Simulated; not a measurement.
# Zr4Pd12, PBE: a self-consistent calculation at fixed positions

Program: an electronic-structure code (development build), plane waves with its own PAW datasets. The cell is a known structure type with other elements put in, then strained and with its atoms displaced. It was generated, and needn't be a real material.

## Input

Lengths are in Å, energies in eV and positions fractional. Keys for the starting density, mixing and convergence are left out.

```yaml
crystal:
  lattice:
    - [2.797633, 4.835054, 0.003855]
    - [-2.823518, 4.849999, -0.001492]
    - [0.008934, 0.00228, 9.442545]
  atoms:
    - { symbol: Zr, position: [0.322356, 0.332069, 0.243653] }
    - { symbol: Zr, position: [0.641814, 0.69828, 0.74631] }
    - { symbol: Zr, position: [0.999097, 0.982649, 0.999929] }
    - { symbol: Zr, position: [0.003764, 0.010369, 0.479922] }
    - { symbol: Pd, position: [0.485634, 0.47764, 0.009955] }
    - { symbol: Pd, position: [0.513191, 0.990476, 0.491196] }
    - { symbol: Pd, position: [0.97702, 0.506942, 0.004791] }
    - { symbol: Pd, position: [0.500974, 0.497344, 0.517798] }
    - { symbol: Pd, position: [0.469743, 0.984241, 0.006676] }
    - { symbol: Pd, position: [0.013642, 0.480657, 0.47717] }
    - { symbol: Pd, position: [0.829245, 0.816486, 0.230714] }
    - { symbol: Pd, position: [0.161155, 0.662345, 0.73768] }
    - { symbol: Pd, position: [0.343173, 0.825178, 0.2422] }
    - { symbol: Pd, position: [0.168105, 0.159032, 0.74229] }
    - { symbol: Pd, position: [0.827358, 0.336659, 0.234229] }
    - { symbol: Pd, position: [0.642988, 0.183818, 0.749387] }
kpoints:
  mp_grid: { grid: [4, 4, 2], shift: [0.0, 0.5, 0.5] }
magnetization:
  spin_polarized: false
scf:
  occupations: { method: fermi_dirac }
  lower_state_search: "off"
hamiltonian:
  pseudopotentials: { kind: paw }
  xc: pbe
basis:
  ecutwfc: 420
```

## Result

- Free energy: -100421.6345 eV per cell, -6276.3522 eV per atom (its zero depends on the PAW datasets)
- Energy extrapolated to zero smearing: -100421.5816 eV per cell
- Valence electrons: 264
- k-points at the start of the run: 16
- Spin: not polarised

Electrons near each atom are the smooth valence density's integral over a sphere (radii in Å: Zr 1.40, Pd 1.40). The spheres may overlap, only waves up to 11 Å⁻¹ are summed, and the values aren't ionic charges.

| Atom | Electrons |
|---|---|
| Zr 1 | 10.15 |
| Zr 2 | 10.06 |
| Zr 3 | 10.10 |
| Zr 4 | 10.03 |
| Pd 5 | 17.48 |
| Pd 6 | 17.43 |
| Pd 7 | 17.49 |
| Pd 8 | 17.45 |
| Pd 9 | 17.51 |
| Pd 10 | 17.44 |
| Pd 11 | 17.53 |
| Pd 12 | 17.42 |
| Pd 13 | 17.51 |
| Pd 14 | 17.40 |
| Pd 15 | 17.52 |
| Pd 16 | 17.41 |

Long-wave Fourier components of the smooth valence density, as the integral over the cell of the density times exp(-iG·r), in electrons:

| h k l | d, Å | Re | Im |
|---|---|---|---|
| 0 0 1 | 9.443 | 2.91 | -5.00 |
| 0 1 0 | 4.873 | -8.02 | 0.58 |
| 1 0 0 | 4.850 | -9.81 | -3.39 |
| 1 1 0 | 4.843 | -9.32 | -2.92 |
| 0 0 2 | 4.721 | -0.48 | -12.2 |
| 0 1 -1 | 4.333 | -11.4 | 0.83 |
| 0 1 1 | 4.328 | 11.8 | 4.77 |
| 1 0 1 | 4.318 | 13.3 | -2.78 |
| 1 0 -1 | 4.311 | -12.3 | 5.75 |
| 1 1 1 | 4.310 | -13.0 | 3.48 |
| 1 1 -1 | 4.308 | 13.0 | -5.48 |
| 0 1 -2 | 3.393 | -18.2 | -5.20 |
| 0 1 2 | 3.388 | -13.3 | 2.33 |
| 1 0 2 | 3.386 | -13.8 | 4.94 |

This state isn't known to be the ground state.
